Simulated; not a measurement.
# Sr4Pd3Al2, PBE: a self-consistent calculation at fixed positions

Program: an electronic-structure code (development build), plane waves with its own PAW datasets. The cell is a crystal's, with a point defect. It was generated, and needn't be a real material.

## Input

Lengths are in Å, energies in eV and positions fractional. Keys for the starting density, mixing and convergence are left out.

```yaml
crystal:
  lattice:
    - [-5.399729, 0.004297, 3.1304]
    - [5.393916, 0.002891, 3.120382]
    - [-0.003959, 8.061358, 3.134657]
  atoms:
    - { symbol: Sr, position: [0.265086, 0.603798, 0.121762] }
    - { symbol: Sr, position: [0.738499, 0.389926, 0.888777] }
    - { symbol: Sr, position: [0.431875, 0.521731, 0.593296] }
    - { symbol: Sr, position: [0.159591, 0.999073, 0.391957] }
    - { symbol: Pd, position: [0.732806, 0.056815, 0.243191] }
    - { symbol: Pd, position: [0.823154, 0.982225, 0.751065] }
    - { symbol: Pd, position: [0.782094, 0.610073, 0.25759] }
    - { symbol: Al, position: [0.021805, 0.004447, 0.008021] }
    - { symbol: Al, position: [0.707603, 0.262876, 0.489489] }
kpoints:
  mp_grid: { grid: [4, 4, 3], shift: [0.5, 0.0, 0.0] }
magnetization:
  spin_polarized: false
scf:
  occupations: { method: fermi_dirac }
  lower_state_search: "off"
hamiltonian:
  pseudopotentials: { kind: paw }
  xc: pbe
basis:
  ecutwfc: 420
```

## Result

- Free energy: -36174.2871 eV per cell, -4019.3652 eV per atom (its zero depends on the PAW datasets)
- Energy extrapolated to zero smearing: -36174.1923 eV per cell
- Valence electrons: 100
- k-points at the start of the run: 24
- Spin: not polarised

Electrons near each atom are the smooth valence density's integral over a sphere (radii in Å: Sr 1.40, Pd 1.40, Al 1.40). The spheres may overlap, only waves up to 11 Å⁻¹ are summed, and the values aren't ionic charges.

| Atom | Electrons |
|---|---|
| Sr 1 | 8.01 |
| Sr 2 | 7.98 |
| Sr 3 | 8.05 |
| Sr 4 | 8.03 |
| Pd 5 | 17.21 |
| Pd 6 | 17.13 |
| Pd 7 | 17.35 |
| Al 8 | 1.96 |
| Al 9 | 1.98 |

Long-wave Fourier components of the smooth valence density, as its integral over the cell times exp(-iG·r), in electrons:

| h k l | d, Å | Re | Im |
|---|---|---|---|
| 0 0 1 | 8.058 | -1.07 | -18.2 |
| 1 -1 0 | 5.397 | 11.0 | 10.5 |
| 1 0 1 | 5.135 | 8.56 | 5.03 |
| 1 0 0 | 5.128 | 5.66 | 36.8 |
| 0 1 1 | 5.127 | 3.27 | 4.47 |
| 0 1 0 | 5.121 | 8.44 | 5.16 |
| 1 -1 1 | 4.484 | -21.1 | 11.6 |
| 1 -1 -1 | 4.484 | -0.21 | -5.60 |
| 0 0 2 | 4.029 | -34.7 | 0.60 |
| 1 0 2 | 3.817 | -17.6 | -31.0 |
| 0 1 2 | 3.814 | -10.3 | 2.52 |
| 1 0 -1 | 3.809 | -2.80 | 5.01 |
| 0 1 -1 | 3.807 | -11.0 | -5.40 |
| 1 -1 2 | 3.229 | 11.5 | -11.6 |

This state isn't known to be the ground state.
